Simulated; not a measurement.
# S8Mg2Sc4, PBE: a self-consistent calculation at fixed positions

Program: an electronic-structure code (development build), plane waves with its own PAW datasets. The cell is disordered. It was generated, and needn't be a real material.

## Input

Lengths are in Å, energies in eV and positions fractional. Keys for the starting density, mixing and convergence are left out.

```yaml
crystal:
  lattice:
    - [7.379141, -0.095672, -1.024492]
    - [-1.111368, 6.211896, -0.439814]
    - [-0.992364, -0.810661, 7.657825]
  atoms:
    - { symbol: S, position: [0.059579, 0.852052, 0.12992] }
    - { symbol: S, position: [0.516949, 0.632163, 0.565423] }
    - { symbol: S, position: [0.026598, 0.567166, 0.849906] }
    - { symbol: S, position: [0.420179, 0.218262, 0.414851] }
    - { symbol: S, position: [0.075604, 0.239074, 0.293238] }
    - { symbol: S, position: [0.141323, 0.321259, 0.631189] }
    - { symbol: S, position: [0.27619, 0.585342, 0.177886] }
    - { symbol: S, position: [0.373241, 0.66697, 0.833889] }
    - { symbol: Mg, position: [0.798292, 0.430433, 0.478083] }
    - { symbol: Mg, position: [0.811061, 0.001519, 0.612564] }
    - { symbol: Sc, position: [0.271952, 0.151381, 0.962594] }
    - { symbol: Sc, position: [0.184138, 0.857375, 0.526443] }
    - { symbol: Sc, position: [0.738487, 0.211298, 0.986501] }
    - { symbol: Sc, position: [0.680435, 0.724464, 0.180164] }
kpoints:
  mp_grid: { grid: [3, 3, 3], shift: [0.0, 0.5, 0.0] }
magnetization:
  spin_polarized: false
scf:
  occupations: { method: fermi_dirac }
  lower_state_search: "off"
hamiltonian:
  pseudopotentials: { kind: paw }
  xc: pbe
basis:
  ecutwfc: 420
```

## Result

- Free energy: -19606.3963 eV per cell, -1400.4569 eV per atom (its zero depends on the PAW datasets)
- Energy extrapolated to zero smearing: -19606.1585 eV per cell
- Valence electrons: 112
- k-points at the start of the run: 14
- Spin: not polarised

Electrons near each atom are the smooth valence density's integral over a sphere (radii in Å: S 1.32, Mg 1.40, Sc 1.40). The spheres may overlap, only waves up to 11 Å⁻¹ are summed, and the values aren't ionic charges.

| Atom | Electrons |
|---|---|
| S 1 | 5.16 |
| S 2 | 5.08 |
| S 3 | 5.12 |
| S 4 | 5.10 |
| S 5 | 5.14 |
| S 6 | 5.23 |
| S 7 | 5.11 |
| S 8 | 5.10 |
| Mg 9 | 8.78 |
| Mg 10 | 8.78 |
| Sc 11 | 9.21 |
| Sc 12 | 9.21 |
| Sc 13 | 9.22 |
| Sc 14 | 9.22 |

Long-wave Fourier components of the smooth valence density, as its integral over the cell times exp(-iG·r), in electrons:

| h k l | d, Å | Re | Im |
|---|---|---|---|
| 0 0 1 | 7.336 | -5.15 | -1.01 |
| 1 0 0 | 7.006 | 7.42 | -2.66 |
| 0 1 0 | 6.094 | 0.30 | -1.76 |
| 1 0 -1 | 6.034 | -6.81 | -5.68 |
| 0 1 -1 | 5.246 | -1.31 | -6.30 |
| 1 -1 0 | 5.219 | 2.50 | 1.54 |
| 1 0 1 | 4.453 | -0.89 | -1.36 |
| 1 -1 -1 | 4.344 | 5.42 | 9.84 |
| 0 1 1 | 4.276 | 5.06 | -0.18 |
| 1 1 -1 | 4.233 | -0.86 | 1.99 |
| 1 -1 1 | 4.167 | -5.95 | -5.56 |
| 1 1 0 | 4.156 | 6.52 | -6.63 |
| 1 0 -2 | 3.734 | -9.11 | 6.69 |
| 0 0 2 | 3.668 | 19.9 | -10.1 |

This state isn't known to be the ground state.
